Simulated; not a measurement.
# NaBiRb2Cl6, Hartree-Fock: a self-consistent calculation at fixed positions

Program: an electronic-structure code (development build), plane waves with its own PAW datasets. The cell is a known structure type with other elements put in, then strained and with its atoms displaced. It was generated, and needn't be a real material.

## Input

Lengths are in Å, energies in eV and positions fractional. Keys for the starting density, mixing and convergence are left out.

```yaml
crystal:
  lattice:
    - [0.000527, 5.405257, 5.41283]
    - [5.404914, -0.001879, 5.415235]
    - [5.406345, 5.409093, -0.003309]
  atoms:
    - { symbol: Na, position: [0.001838, 0.007644, 0.998634] }
    - { symbol: Bi, position: [0.496587, 0.510778, 0.484156] }
    - { symbol: Rb, position: [0.249278, 0.251445, 0.249948] }
    - { symbol: Rb, position: [0.750733, 0.747979, 0.748901] }
    - { symbol: Cl, position: [0.748575, 0.250269, 0.251696] }
    - { symbol: Cl, position: [0.245105, 0.749583, 0.261462] }
    - { symbol: Cl, position: [0.253639, 0.745023, 0.755283] }
    - { symbol: Cl, position: [0.744183, 0.257049, 0.741303] }
    - { symbol: Cl, position: [0.255772, 0.250747, 0.748807] }
    - { symbol: Cl, position: [0.753328, 0.747139, 0.249884] }
kpoints:
  mp_grid: { grid: [2, 2, 2], shift: [0, 0, 0] }
magnetization:
  spin_polarized: false
scf:
  occupations: { method: cold, width: 0.0143 }
hamiltonian:
  pseudopotentials: { kind: paw }
  xc: hf
basis:
  ecutwfc: 420
```

## Result

The hybrid ran on the mesh above. Its free energy and density were then corrected to a 3×3×3 mesh, by adding the change that a PBE run showed between the two meshes.

- Free energy: -26598.3432 eV per cell, -2659.8343 eV per atom (its zero depends on the PAW datasets)
- Valence electrons: 84
- k-points at the start of the run: 8
- Spin: not polarised

Electrons near each atom are the smooth valence density's integral over a sphere (radii in Å: Na 1.40, Bi 1.40, Rb 1.40, Cl 1.28). The spheres may overlap, only waves up to 11 Å⁻¹ are summed, and the values aren't ionic charges.

| Atom | Electrons |
|---|---|
| Na 1 | 8.28 |
| Bi 2 | 12.41 |
| Rb 3 | 7.42 |
| Rb 4 | 7.42 |
| Cl 5 | 6.28 |
| Cl 6 | 6.30 |
| Cl 7 | 6.27 |
| Cl 8 | 6.27 |
| Cl 9 | 6.28 |
| Cl 10 | 6.28 |

Long-wave Fourier components of the smooth valence density, as its integral over the cell times exp(-iG·r), in electrons:

| h k l | d, Å | Re | Im |
|---|---|---|---|
| 0 0 1 | 6.250 | -4.81 | -1.03 |
| 0 1 0 | 6.248 | -4.91 | 0.38 |
| 1 1 1 | 6.245 | -4.58 | -0.98 |
| 1 0 0 | 6.244 | -4.39 | -0.33 |
| 1 1 0 | 5.416 | 17.6 | -0.53 |
| 1 0 1 | 5.408 | 17.6 | 0.40 |
| 0 1 1 | 5.405 | 17.6 | -0.15 |
| 0 1 -1 | 3.829 | 17.9 | -1.59 |
| 1 0 -1 | 3.826 | 17.9 | -0.37 |
| 1 2 1 | 3.825 | 17.9 | -0.84 |
| 2 1 1 | 3.825 | 17.9 | 0.20 |
| 1 1 2 | 3.824 | 17.9 | 1.50 |
| 1 -1 0 | 3.822 | 17.9 | 0.46 |
| 1 1 -1 | 3.266 | -1.90 | 0.73 |

This state isn't known to be the ground state.
